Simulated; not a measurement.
# C2Zn2Sb4, Hartree-Fock: a self-consistent calculation at fixed positions

Program: an electronic-structure code (development build), plane waves with its own PAW datasets. The cell is a known structure type with other elements put in, then strained and with its atoms displaced. It was generated, and needn't be a real material.

## Input

Lengths are in Å, energies in eV and positions fractional. Keys for the starting density, mixing and convergence are left out.

```yaml
crystal:
  lattice:
    - [-0.021988, 5.821754, 0.004853]
    - [5.808964, -0.021988, -0.012435]
    - [2.905741, 2.895102, -5.728919]
  atoms:
    - { symbol: C, position: [0.568729, 0.502614, 0.994975] }
    - { symbol: C, position: [0.243893, 0.712232, 0.53632] }
    - { symbol: Zn, position: [0.032515, 0.00052, 0.005913] }
    - { symbol: Zn, position: [0.821943, 0.247881, 0.486883] }
    - { symbol: Sb, position: [0.350013, 0.389261, 0.751845] }
    - { symbol: Sb, position: [0.64222, 0.142885, 0.263789] }
    - { symbol: Sb, position: [0.906385, 0.874427, 0.775948] }
    - { symbol: Sb, position: [0.12815, 0.647058, 0.248884] }
kpoints:
  mp_grid: { grid: [2, 2, 2], shift: [0, 0, 0] }
magnetization:
  spin_polarized: false
scf:
  occupations: { method: fermi_dirac, width: 0.069 }
hamiltonian:
  pseudopotentials: { kind: paw }
  xc: hf
basis:
  ecutwfc: 420
```

## Result

The hybrid ran on the mesh above. Its free energy and density were then corrected to a 4×4×3 mesh, by adding the change that a PBE run showed between the two meshes.

- Free energy: -32735.2305 eV per cell, -4091.9038 eV per atom (its zero depends on the PAW datasets)
- Valence electrons: 92
- k-points at the start of the run: 8
- Spin: not polarised

Electrons near each atom are the smooth valence density's integral over a sphere (radii in Å: C 1.06, Zn 1.40, Sb 1.40). The spheres may overlap, only waves up to 11 Å⁻¹ are summed, and the values aren't ionic charges.

| Atom | Electrons |
|---|---|
| C 1 | 3.25 |
| C 2 | 3.38 |
| Zn 3 | 11.91 |
| Zn 4 | 11.57 |
| Sb 5 | 13.10 |
| Sb 6 | 13.04 |
| Sb 7 | 13.12 |
| Sb 8 | 13.13 |

Long-wave Fourier components of the smooth valence density, as its integral over the cell times exp(-iG·r), in electrons:

| h k l | d, Å | Re | Im |
|---|---|---|---|
| 0 0 1 | 5.725 | 1.27 | -0.56 |
| 1 0 0 | 5.193 | 15.6 | 3.04 |
| 0 1 1 | 5.189 | 6.35 | 7.67 |
| 1 0 1 | 5.186 | 10.0 | -5.61 |
| 0 1 0 | 5.171 | 5.97 | -6.13 |
| 1 -1 0 | 4.128 | 0.15 | 0.95 |
| 1 1 1 | 4.096 | 0.15 | -2.03 |
| 1 -1 -1 | 3.355 | 25.5 | -45.2 |
| 1 -1 1 | 3.341 | 22.9 | 30.0 |
| 1 1 2 | 3.334 | 13.0 | -42.7 |
| 1 1 0 | 3.329 | 26.7 | 31.6 |
| 0 1 2 | 3.196 | 8.86 | -4.74 |
| 1 0 -1 | 3.194 | 0.29 | -7.17 |
| 1 0 2 | 3.189 | 2.37 | 8.08 |

This state isn't known to be the ground state.
